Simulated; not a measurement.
# Yb4SiBa2, PBE +U: a self-consistent calculation at fixed positions

Program: an electronic-structure code (development build), plane waves with its own PAW datasets. The cell is a crystal's, with a point defect. It was generated, and needn't be a real material.

## Input

Lengths are in Å, energies in eV and positions fractional. Keys for the starting density, mixing and convergence are left out.

```yaml
crystal:
  lattice:
    - [5.170392, 0.038196, 0.00765]
    - [0.054393, 7.239663, -0.054676]
    - [0.010087, -0.050626, 6.73015]
  atoms:
    - { symbol: Yb, position: [0.005619, 0.245186, 0.610592] }
    - { symbol: Yb, position: [0.003872, 0.745924, 0.603482] }
    - { symbol: Yb, position: [0.500234, 0.259094, 0.392927] }
    - { symbol: Yb, position: [0.492086, 0.749668, 0.40294] }
    - { symbol: Si, position: [0.989377, 0.507428, 0.295301] }
    - { symbol: Ba, position: [0.009898, 0.996743, 0.088274] }
    - { symbol: Ba, position: [0.490782, 0.515308, 0.89831] }
kpoints:
  mp_grid: { grid: [4, 3, 3], shift: [0.5, 0.0, 0.5] }
magnetization:
  spin_polarized: true
  magnetic_field: 37.15
scf:
  occupations: { method: fermi_dirac, width: 0.0685 }
hamiltonian:
  pseudopotentials: { kind: paw }
  xc: pbe
  hubbard:
    projectors: all-electron-ortho-atomic
    sites: [{ species: Yb, l: f, u_eff: 4.57 }]
basis:
  ecutwfc: 420
```

## Result

- Free energy: -67711.7234 eV per cell, -9673.1033 eV per atom (its zero depends on the PAW datasets)
- Energy extrapolated to zero smearing: -67711.6603 eV per cell
- Valence electrons: 120
- k-points at the start of the run: 18
- Spin: collinear, with every site's spin moment under 0.01 μB

Electrons near each atom are the smooth valence density's integral over a sphere (radii in Å: Yb 1.40, Si 1.40, Ba 1.40). The spheres may overlap, only waves up to 11 Å⁻¹ are summed, and the values aren't ionic charges.

| Atom | Electrons |
|---|---|
| Yb 1 | 22.20 |
| Yb 2 | 22.27 |
| Yb 3 | 22.16 |
| Yb 4 | 22.18 |
| Si 5 | 3.16 |
| Ba 6 | 7.37 |
| Ba 7 | 7.39 |

Long-wave Fourier components of the smooth valence density, as its integral over the cell times exp(-iG·r), in electrons:

| h k l | d, Å | Re | Im |
|---|---|---|---|
| 0 1 0 | 7.238 | -4.48 | 1.15 |
| 0 0 1 | 6.730 | -57.4 | -1.46 |
| 1 0 0 | 5.170 | 2.68 | -2.84 |
| 0 1 -1 | 4.966 | 2.44 | 2.96 |
| 0 1 1 | 4.892 | 1.47 | -4.53 |
| 1 1 0 | 4.237 | 10.7 | -0.48 |
| 1 -1 0 | 4.178 | 8.89 | 0.12 |
| 1 0 1 | 4.106 | 0.64 | 39.6 |
| 1 0 -1 | 4.094 | -0.03 | -37.4 |
| 0 2 0 | 3.619 | -61.5 | -0.89 |
| 1 1 -1 | 3.596 | 4.88 | -0.71 |
| 1 1 1 | 3.575 | 7.80 | 0.47 |
| 1 -1 1 | 3.567 | 5.17 | 2.00 |
| 1 -1 -1 | 3.532 | 9.65 | -1.71 |

This state isn't known to be the ground state.
